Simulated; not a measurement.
# NaGdSe2, PBE: a self-consistent calculation at fixed positions

Program: an electronic-structure code (development build), plane waves with its own PAW datasets. The cell is a known structure type with other elements put in, then strained and with its atoms displaced. It was generated, and needn't be a real material.

## Input

Lengths are in Å, energies in eV and positions fractional. Keys for the starting density, mixing and convergence are left out.

```yaml
crystal:
  lattice:
    - [4.156957, 0.004697, -0.002887]
    - [-2.074411, 3.610597, 0.000861]
    - [-2.081898, 1.200852, 6.897633]
  atoms:
    - { symbol: Na, position: [0.036892, 0.977277, 0.997302] }
    - { symbol: Gd, position: [0.559074, 0.602784, 0.491018] }
    - { symbol: Se, position: [0.268213, 0.846457, 0.75174] }
    - { symbol: Se, position: [0.751825, 0.276046, 0.233137] }
kpoints:
  mp_grid: { grid: [5, 5, 3], shift: [0.5, 0.0, 0.0] }
magnetization:
  spin_polarized: false
scf:
  occupations: { method: fermi_dirac }
  lower_state_search: "off"
hamiltonian:
  pseudopotentials: { kind: paw }
  xc: pbe
basis:
  ecutwfc: 420
```

## Result

- Free energy: -21755.7054 eV per cell, -5438.9264 eV per atom (its zero depends on the PAW datasets)
- Energy extrapolated to zero smearing: -21755.2736 eV per cell
- Valence electrons: 59
- k-points at the start of the run: 38
- Spin: not polarised

Electrons near each atom are the smooth valence density's integral over a sphere (radii in Å: Na 1.40, Gd 1.40, Se 1.40). The spheres may overlap, only waves up to 11 Å⁻¹ are summed, and the values aren't ionic charges.

| Atom | Electrons |
|---|---|
| Na 1 | 8.38 |
| Gd 2 | 15.75 |
| Se 3 | 15.07 |
| Se 4 | 15.08 |

Long-wave Fourier components of the smooth valence density, as its integral over the cell times exp(-iG·r), in electrons:

| h k l | d, Å | Re | Im |
|---|---|---|---|
| 0 0 1 | 6.896 | -5.75 | -0.66 |
| 0 1 0 | 3.559 | 2.47 | 6.19 |
| 1 0 0 | 3.552 | -5.43 | 2.78 |
| 1 -1 -1 | 3.547 | -10.3 | -6.77 |
| 0 0 2 | 3.448 | -4.94 | -0.69 |
| 0 1 1 | 3.410 | -4.96 | 2.20 |
| 1 0 -1 | 3.407 | -6.20 | -3.94 |
| 1 -1 0 | 3.399 | -4.44 | -6.80 |
| 0 1 -1 | 2.962 | 33.9 | -14.8 |
| 1 0 1 | 2.957 | 37.8 | -4.94 |
| 1 -1 -2 | 2.956 | 36.6 | 3.73 |
| 0 1 2 | 2.721 | -8.44 | 7.97 |
| 1 0 -2 | 2.721 | -3.63 | 3.03 |
| 1 -1 1 | 2.715 | -0.95 | -4.53 |

This state isn't known to be the ground state.
